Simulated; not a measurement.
# Cu4S6Sn2Rh, PBE: a self-consistent calculation at fixed positions

Program: an electronic-structure code (development build), plane waves with its own PAW datasets. The cell is a crystal's, with a point defect. It was generated, and needn't be a real material.

## Input

Lengths are in Å, energies in eV and positions fractional. Keys for the starting density, mixing and convergence are left out.

```yaml
crystal:
  lattice:
    - [6.73454, -0.136123, -0.047465]
    - [3.485296, -6.087385, 0.114538]
    - [2.284733, 0.105424, -6.203262]
  atoms:
    - { symbol: Cu, position: [0.240503, 0.4964, 0.51111], spin: 1.0 }
    - { symbol: Cu, position: [0.777499, 0.495179, 0.994107], spin: 1.0 }
    - { symbol: Cu, position: [0.35954, 0.177492, 0.030987], spin: 1.0 }
    - { symbol: Cu, position: [0.553316, 0.828887, 0.546472], spin: 1.0 }
    - { symbol: S, position: [0.744481, 0.171076, 0.906549] }
    - { symbol: S, position: [0.958865, 0.853883, 0.368148] }
    - { symbol: S, position: [0.608106, 0.524622, 0.370934] }
    - { symbol: S, position: [0.121218, 0.478421, 0.892874] }
    - { symbol: S, position: [0.477718, 0.812471, 0.879969] }
    - { symbol: S, position: [0.266687, 0.175355, 0.402917] }
    - { symbol: Sn, position: [0.103015, 0.82577, 0.978072] }
    - { symbol: Sn, position: [0.910682, 0.162813, 0.524134] }
    - { symbol: Rh, position: [0.83456, 0.810528, 0.732021], spin: 1.0 }
kpoints:
  mp_grid: { grid: [4, 3, 3], shift: [0.5, 0.0, 0.5] }
magnetization:
  spin_polarized: true
scf:
  occupations: { method: fermi_dirac, width: 0.0228 }
hamiltonian:
  pseudopotentials: { kind: paw }
  xc: pbe
total_charge: -1
basis:
  ecutwfc: 420
```

## Result

- Free energy: -50354.8748 eV per cell, -3873.4519 eV per atom (its zero depends on the PAW datasets)
- Energy extrapolated to zero smearing: -50354.8743 eV per cell
- Valence electrons: 158
- k-points at the start of the run: 18
- Spin: collinear, with every site's spin moment under 0.01 μB

Electrons near each atom are the smooth valence density's integral over a sphere (radii in Å: Cu 1.40, S 1.32, Sn 1.40, Rh 1.40). The spheres may overlap, only waves up to 11 Å⁻¹ are summed, and the values aren't ionic charges.

| Atom | Electrons |
|---|---|
| Cu 1 | 18.60 |
| Cu 2 | 18.82 |
| Cu 3 | 18.68 |
| Cu 4 | 18.80 |
| S 5 | 5.49 |
| S 6 | 5.67 |
| S 7 | 5.36 |
| S 8 | 5.67 |
| S 9 | 5.85 |
| S 10 | 5.51 |
| Sn 11 | 12.47 |
| Sn 12 | 12.51 |
| Rh 13 | 16.73 |

Long-wave Fourier components of the smooth valence density, as its integral over the cell times exp(-iG·r), in electrons:

| h k l | d, Å | Re | Im |
|---|---|---|---|
| 0 0 1 | 6.182 | -0.47 | 21.2 |
| 0 1 0 | 6.011 | -2.33 | 13.0 |
| 1 1 0 | 5.705 | -22.4 | 3.68 |
| 1 0 0 | 5.458 | 1.81 | 4.10 |
| 1 1 1 | 4.999 | -12.3 | -17.5 |
| 1 0 1 | 4.982 | -11.1 | 9.37 |
| 0 1 -1 | 4.416 | 16.6 | -17.7 |
| 0 1 1 | 4.210 | -21.1 | -7.37 |
| 1 1 -1 | 3.682 | 2.59 | -2.01 |
| 1 0 -1 | 3.554 | 17.8 | -1.11 |
| 1 2 0 | 3.466 | -4.35 | -0.57 |
| 2 1 1 | 3.320 | 0.47 | -12.3 |
| 1 -1 0 | 3.301 | 11.5 | 1.15 |
| 1 2 1 | 3.243 | 22.5 | 66.1 |

This state isn't known to be the ground state.
